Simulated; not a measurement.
# Pa4, a composed functional: a self-consistent calculation at fixed positions

Program: an electronic-structure code (development build), plane waves with its own PAW datasets. The cell is a known structure type with other elements put in, at an estimated volume. It was generated, and needn't be a real material.

## Input

Lengths are in Å, energies in eV and positions fractional. Keys for the starting density, mixing and convergence are left out.

```yaml
crystal:
  lattice:
    - [1.679882, 2.909638, 0.0]
    - [-1.679882, 2.909638, 0.0]
    - [0.0, 0.0, 10.880063]
  atoms:
    - { symbol: Pa, position: [0.0, 0.0, 0.0] }
    - { symbol: Pa, position: [0.0, 0.0, 0.5] }
    - { symbol: Pa, position: [0.33333, 0.33334, 0.75] }
    - { symbol: Pa, position: [0.66666, 0.66667, 0.25] }
kpoints:
  mp_grid: { grid: [6, 6, 2], shift: [0.0, 0.0, 0.5] }
magnetization:
  spin_polarized: false
scf:
  occupations: { method: cold, width: 0.0449 }
  lower_state_search: "off"
hamiltonian:
  pseudopotentials: { kind: paw }
  xc: { exchange: r2scan, correlation: pbe }
basis:
  ecutwfc: 500
```

## Result

- Free energy: -54620.3502 eV per cell, -13655.0875 eV per atom (its zero depends on the PAW datasets)
- Energy extrapolated to zero smearing: -54620.3493 eV per cell
- Valence electrons: 52
- k-points at the start of the run: 7
- Spin: not polarised

Electrons near each atom are the smooth valence density's integral over a sphere (radii in Å: Pa 1.40). The spheres may overlap, only waves up to 11 Å⁻¹ are summed, and the values aren't ionic charges.

| Atom | Electrons |
|---|---|
| Pa 1 | 9.86 |
| Pa 2 | 9.86 |
| Pa 3 | 9.86 |
| Pa 4 | 9.86 |

Long-wave Fourier components of the smooth valence density, as its integral over the cell times exp(-iG·r), in electrons:

| h k l | d, Å | Re | Im |
|---|---|---|---|
| 0 1 0 | 2.910 | 4.37 | 0.00 |
| 1 0 0 | 2.910 | 4.37 | 0.00 |
| 1 1 0 | 2.910 | 4.37 | 0.00 |
| 0 1 1 | 2.811 | 7.02 | 0.00 |
| 0 1 -1 | 2.811 | -7.02 | 0.00 |
| 1 0 1 | 2.811 | 7.02 | 0.00 |
| 1 0 -1 | 2.811 | -7.02 | 0.00 |
| 1 1 1 | 2.811 | -7.02 | 0.00 |
| 1 1 -1 | 2.811 | 7.02 | 0.00 |
| 0 0 4 | 2.720 | 14.9 | 0.00 |
| 0 1 2 | 2.566 | 9.83 | 0.00 |
| 0 1 -2 | 2.566 | 9.83 | 0.00 |
| 1 0 2 | 2.566 | 9.83 | 0.00 |
| 1 0 -2 | 2.566 | 9.83 | 0.00 |

This state isn't known to be the ground state.
